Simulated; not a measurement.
# Os4Y2, PBE: a self-consistent calculation at fixed positions

Program: an electronic-structure code (development build), plane waves with its own PAW datasets. The cell is a known structure type with other elements put in, then strained and with its atoms displaced. It was generated, and needn't be a real material.

## Input

Lengths are in Å, energies in eV and positions fractional. Keys for the starting density, mixing and convergence are left out.

```yaml
crystal:
  lattice:
    - [-0.006993, 3.642435, 3.667904]
    - [3.683529, -0.012663, 3.673574]
    - [3.672624, 3.637199, -0.001757]
  atoms:
    - { symbol: Os, position: [0.625862, 0.648236, 0.613101] }
    - { symbol: Os, position: [0.119107, 0.633942, 0.631106] }
    - { symbol: Os, position: [0.623556, 0.630184, 0.096124] }
    - { symbol: Os, position: [0.625314, 0.17563, 0.597484] }
    - { symbol: "Y", position: [0.002594, 0.952627, 0.001903] }
    - { symbol: "Y", position: [0.24407, 0.231419, 0.260895] }
kpoints:
  mp_grid: { grid: [4, 4, 4], shift: [0.0, 0.5, 0.5] }
magnetization:
  spin_polarized: false
scf:
  occupations: { method: fermi_dirac, width: 0.091 }
  lower_state_search: "off"
hamiltonian:
  pseudopotentials: { kind: paw }
  xc: pbe
basis:
  ecutwfc: 420
```

## Result

- Free energy: -53235.7313 eV per cell, -8872.6219 eV per atom (its zero depends on the PAW datasets)
- Energy extrapolated to zero smearing: -53235.6594 eV per cell
- Valence electrons: 86
- k-points at the start of the run: 32
- Spin: not polarised

Electrons near each atom are the smooth valence density's integral over a sphere (radii in Å: Os 1.40, Y 1.40). The spheres may overlap, only waves up to 11 Å⁻¹ are summed, and the values aren't ionic charges.

| Atom | Electrons |
|---|---|
| Os 1 | 15.35 |
| Os 2 | 15.32 |
| Os 3 | 15.33 |
| Os 4 | 15.29 |
| Y 5 | 9.27 |
| Y 6 | 9.23 |

Long-wave Fourier components of the smooth valence density, as its integral over the cell times exp(-iG·r), in electrons:

| h k l | d, Å | Re | Im |
|---|---|---|---|
| 0 1 0 | 4.245 | -9.89 | 11.4 |
| 1 0 0 | 4.236 | -8.89 | 9.65 |
| 0 0 1 | 4.228 | -10.2 | 9.13 |
| 1 1 1 | 4.225 | -9.93 | -7.57 |
| 0 1 1 | 3.682 | -2.11 | 1.38 |
| 1 1 0 | 3.672 | 1.56 | 0.39 |
| 1 0 1 | 3.646 | 0.57 | 0.01 |
| 1 2 1 | 2.601 | 8.83 | 8.60 |
| 1 0 -1 | 2.598 | 8.63 | -0.74 |
| 1 -1 0 | 2.597 | 8.78 | -3.51 |
| 0 1 -1 | 2.590 | 9.29 | 5.68 |
| 2 1 1 | 2.584 | 8.22 | 2.56 |
| 1 1 2 | 2.584 | 8.83 | -1.91 |
| 0 2 1 | 2.222 | 14.5 | 9.29 |

This state isn't known to be the ground state.
